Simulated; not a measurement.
# Nb2MoFeO6, PBE: a self-consistent calculation at fixed positions

Program: an electronic-structure code (development build), plane waves with its own PAW datasets. The cell is a known structure type with other elements put in, at an estimated volume. It was generated, and needn't be a real material.

## Input

Lengths are in Å, energies in eV and positions fractional. Keys for the starting density, mixing and convergence are left out.

```yaml
crystal:
  lattice:
    - [0.0, 5.074832, 0.0]
    - [5.074832, 0.0, 0.0]
    - [2.537416, 2.537416, -3.600481]
  atoms:
    - { symbol: Nb, position: [0.75, 0.25, 0.5] }
    - { symbol: Nb, position: [0.25, 0.75, 0.5] }
    - { symbol: Mo, position: [0.5, 0.5, 0.0] }
    - { symbol: Fe, position: [0.0, 0.0, 0.0] }
    - { symbol: O, position: [0.235, 0.235, 0.53] }
    - { symbol: O, position: [0.765, 0.765, 0.47] }
    - { symbol: O, position: [0.248, 0.248, 0.0] }
    - { symbol: O, position: [0.248, 0.752, 0.0] }
    - { symbol: O, position: [0.752, 0.752, 0.0] }
    - { symbol: O, position: [0.752, 0.248, 0.0] }
kpoints:
  mp_grid: { grid: [4, 4, 5], shift: [0.0, 0.0, 0.5] }
magnetization:
  spin_polarized: false
scf:
  occupations: { method: fermi_dirac }
  lower_state_search: "off"
hamiltonian:
  pseudopotentials: { kind: paw }
  xc: pbe
basis:
  ecutwfc: 420
```

## Result

- Free energy: -21937.3280 eV per cell, -2193.7328 eV per atom (its zero depends on the PAW datasets)
- Energy extrapolated to zero smearing: -21937.1819 eV per cell
- Valence electrons: 92
- k-points at the start of the run: 27
- Spin: not polarised

Electrons near each atom are the smooth valence density's integral over a sphere (radii in Å: Nb 1.40, Mo 1.40, Fe 1.40, O 0.95). The spheres may overlap, only waves up to 11 Å⁻¹ are summed, and the values aren't ionic charges.

| Atom | Electrons |
|---|---|
| Nb 1 | 11.11 |
| Nb 2 | 11.11 |
| Mo 3 | 15.08 |
| Fe 4 | 19.47 |
| O 5 | 5.89 |
| O 6 | 5.89 |
| O 7 | 5.91 |
| O 8 | 5.91 |
| O 9 | 5.91 |
| O 10 | 5.91 |

Long-wave Fourier components of the smooth valence density, as its integral over the cell times exp(-iG·r), in electrons:

| h k l | d, Å | Re | Im |
|---|---|---|---|
| 0 1 0 | 4.148 | 4.46 | 0.00 |
| 0 1 1 | 4.148 | 4.46 | 0.00 |
| 1 0 0 | 4.148 | 4.46 | 0.00 |
| 1 0 1 | 4.148 | 4.46 | 0.00 |
| 0 0 1 | 3.600 | 15.3 | 0.00 |
| 1 1 1 | 3.588 | 15.1 | 0.00 |
| 1 -1 0 | 3.588 | 15.1 | 0.00 |
| 1 1 0 | 2.542 | 20.0 | 0.00 |
| 1 1 2 | 2.542 | 20.0 | 0.00 |
| 1 -1 1 | 2.542 | 20.0 | 0.00 |
| 1 -1 -1 | 2.542 | 20.0 | 0.00 |
| 0 2 1 | 2.537 | 19.8 | 0.00 |
| 2 0 1 | 2.537 | 19.8 | 0.00 |
| 0 1 2 | 2.170 | 2.33 | 0.00 |

This state isn't known to be the ground state.
